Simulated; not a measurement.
# RbClO3, PBE: a self-consistent calculation at fixed positions

Program: an electronic-structure code (development build), plane waves with its own PAW datasets. The cell is a crystal's, with a point defect. It was generated, and needn't be a real material.

## Input

Lengths are in Å, energies in eV and positions fractional. Keys for the starting density, mixing and convergence are left out.

```yaml
crystal:
  lattice:
    - [3.063568, 1.819371, 2.677308]
    - [-2.988356, 1.763133, 2.629518]
    - [-0.011098, -3.518433, 2.612054]
  atoms:
    - { symbol: Rb, position: [0.010016, 0.990184, 0.996037] }
    - { symbol: Cl, position: [0.529896, 0.131624, 0.519743] }
    - { symbol: O, position: [0.51901, 0.541284, 0.133485] }
    - { symbol: O, position: [0.141473, 0.532557, 0.506704] }
    - { symbol: O, position: [0.467294, 0.460452, 0.482038] }
kpoints:
  mp_grid: { grid: [4, 4, 4], shift: [0.5, 0.0, 0.0] }
magnetization:
  spin_polarized: false
scf:
  occupations: { method: cold, width: 0.0739 }
  lower_state_search: "off"
hamiltonian:
  pseudopotentials: { kind: paw }
  xc: pbe
basis:
  ecutwfc: 420
```

## Result

- Free energy: -6039.9129 eV per cell, -1207.9826 eV per atom (its zero depends on the PAW datasets)
- Energy extrapolated to zero smearing: -6039.9129 eV per cell
- Valence electrons: 34
- k-points at the start of the run: 32
- Spin: not polarised

Electrons near each atom are the smooth valence density's integral over a sphere (radii in Å: Rb 1.40, Cl 1.28, O 0.95). The spheres may overlap, only waves up to 11 Å⁻¹ are summed, and the values aren't ionic charges.

| Atom | Electrons |
|---|---|
| Rb 1 | 7.49 |
| Cl 2 | 7.21 |
| O 3 | 5.48 |
| O 4 | 5.58 |
| O 5 | 6.02 |

Long-wave Fourier components of the smooth valence density, as the integral over the cell of the density times exp(-iG·r), in electrons:

| h k l | d, Å | Re | Im |
|---|---|---|---|
| 1 0 0 | 4.448 | -5.47 | -3.97 |
| 0 0 1 | 4.378 | -5.35 | -3.53 |
| 0 1 0 | 4.344 | -5.68 | -2.03 |
| 1 1 0 | 3.197 | 8.57 | 7.31 |
| 1 0 1 | 3.162 | 6.56 | 7.43 |
| 0 1 1 | 3.139 | 8.59 | 7.70 |
| 1 0 -1 | 3.079 | 5.43 | 0.19 |
| 0 1 -1 | 3.031 | 6.15 | -0.18 |
| 1 -1 0 | 3.025 | 6.28 | 0.64 |
| 1 1 1 | 2.639 | 4.36 | -11.6 |
| 1 1 -1 | 2.529 | 6.79 | -4.89 |
| 1 -1 -1 | 2.496 | 6.56 | 2.68 |
| 1 -1 1 | 2.481 | 7.47 | -4.19 |
| 2 0 0 | 2.224 | 9.67 | -4.08 |

This state isn't known to be the ground state.
